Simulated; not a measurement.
# As8Ca4Zn8, PBE: a self-consistent calculation at fixed positions

Program: an electronic-structure code (development build), plane waves with its own PAW datasets. The cell is disordered. It was generated, and needn't be a real material.

## Input

Lengths are in Å, energies in eV and positions fractional. Keys for the starting density, mixing and convergence are left out.

```yaml
crystal:
  lattice:
    - [8.781909, 0.510894, 1.661505]
    - [0.425547, 6.790771, 0.494644]
    - [1.233758, -1.765708, 8.007489]
  atoms:
    - { symbol: As, position: [0.234294, 0.881722, 0.387583] }
    - { symbol: As, position: [0.531944, 0.603566, 0.750267] }
    - { symbol: As, position: [0.826289, 0.484604, 0.385947] }
    - { symbol: As, position: [0.052445, 0.912468, 0.718319] }
    - { symbol: As, position: [0.113597, 0.58469, 0.256684] }
    - { symbol: As, position: [0.858228, 0.269038, 0.79983] }
    - { symbol: As, position: [0.328991, 0.374926, 0.368538] }
    - { symbol: As, position: [0.225505, 0.791396, 0.909691] }
    - { symbol: Ca, position: [0.593552, 0.039159, 0.948035] }
    - { symbol: Ca, position: [0.874603, 0.03251, 0.254511] }
    - { symbol: Ca, position: [0.149932, 0.365684, 0.892419] }
    - { symbol: Ca, position: [0.726697, 0.625897, 0.094097] }
    - { symbol: Zn, position: [0.496603, 0.226793, 0.640604] }
    - { symbol: Zn, position: [0.514555, 0.014902, 0.3323] }
    - { symbol: Zn, position: [0.046567, 0.252688, 0.475911] }
    - { symbol: Zn, position: [0.423344, 0.48128, 0.053987] }
    - { symbol: Zn, position: [0.228977, 0.105211, 0.142026] }
    - { symbol: Zn, position: [0.476374, 0.668044, 0.458039] }
    - { symbol: Zn, position: [0.886828, 0.617123, 0.678571] }
    - { symbol: Zn, position: [0.687332, 0.858203, 0.564353] }
kpoints:
  mp_grid: { grid: [2, 3, 3], shift: [0.5, 0.5, 0.0] }
magnetization:
  spin_polarized: false
scf:
  occupations: { method: fermi_dirac }
  lower_state_search: "off"
hamiltonian:
  pseudopotentials: { kind: paw }
  xc: pbe
basis:
  ecutwfc: 420
```

## Result

- Free energy: -72670.0519 eV per cell, -3633.5026 eV per atom (its zero depends on the PAW datasets)
- Energy extrapolated to zero smearing: -72669.8995 eV per cell
- Valence electrons: 256
- k-points at the start of the run: 9
- Spin: not polarised

Electrons near each atom are the smooth valence density's integral over a sphere (radii in Å: As 1.40, Ca 1.40, Zn 1.40). The spheres may overlap, only waves up to 11 Å⁻¹ are summed, and the values aren't ionic charges.

| Atom | Electrons |
|---|---|
| As 1 | 13.93 |
| As 2 | 13.91 |
| As 3 | 13.98 |
| As 4 | 13.84 |
| As 5 | 13.91 |
| As 6 | 13.99 |
| As 7 | 13.91 |
| As 8 | 13.86 |
| Ca 9 | 8.42 |
| Ca 10 | 8.39 |
| Ca 11 | 8.41 |
| Ca 12 | 8.45 |
| Zn 13 | 11.02 |
| Zn 14 | 11.19 |
| Zn 15 | 11.20 |
| Zn 16 | 11.12 |
| Zn 17 | 11.15 |
| Zn 18 | 11.13 |
| Zn 19 | 11.10 |
| Zn 20 | 11.18 |

Long-wave Fourier components of the smooth valence density, as its integral over the cell times exp(-iG·r), in electrons:

| h k l | d, Å | Re | Im |
|---|---|---|---|
| 1 0 0 | 8.358 | -2.15 | -17.6 |
| 0 0 1 | 7.740 | -27.7 | -3.04 |
| 1 0 1 | 6.966 | -26.5 | -7.60 |
| 0 1 0 | 6.647 | -13.8 | 10.6 |
| 1 1 0 | 5.741 | 2.75 | -15.0 |
| 0 1 -1 | 5.577 | 4.73 | -5.11 |
| 1 0 -1 | 4.914 | 26.2 | -14.8 |
| 1 -1 1 | 4.840 | 0.61 | 4.97 |
| 1 -1 0 | 4.791 | 2.39 | -1.06 |
| 1 1 1 | 4.778 | 22.7 | 33.4 |
| 0 1 1 | 4.637 | -6.10 | -1.68 |
| 1 1 -1 | 4.461 | 10.3 | -13.3 |
| 2 0 1 | 4.337 | -13.7 | 18.2 |
| 2 0 0 | 4.179 | 4.42 | -2.16 |

This state isn't known to be the ground state.
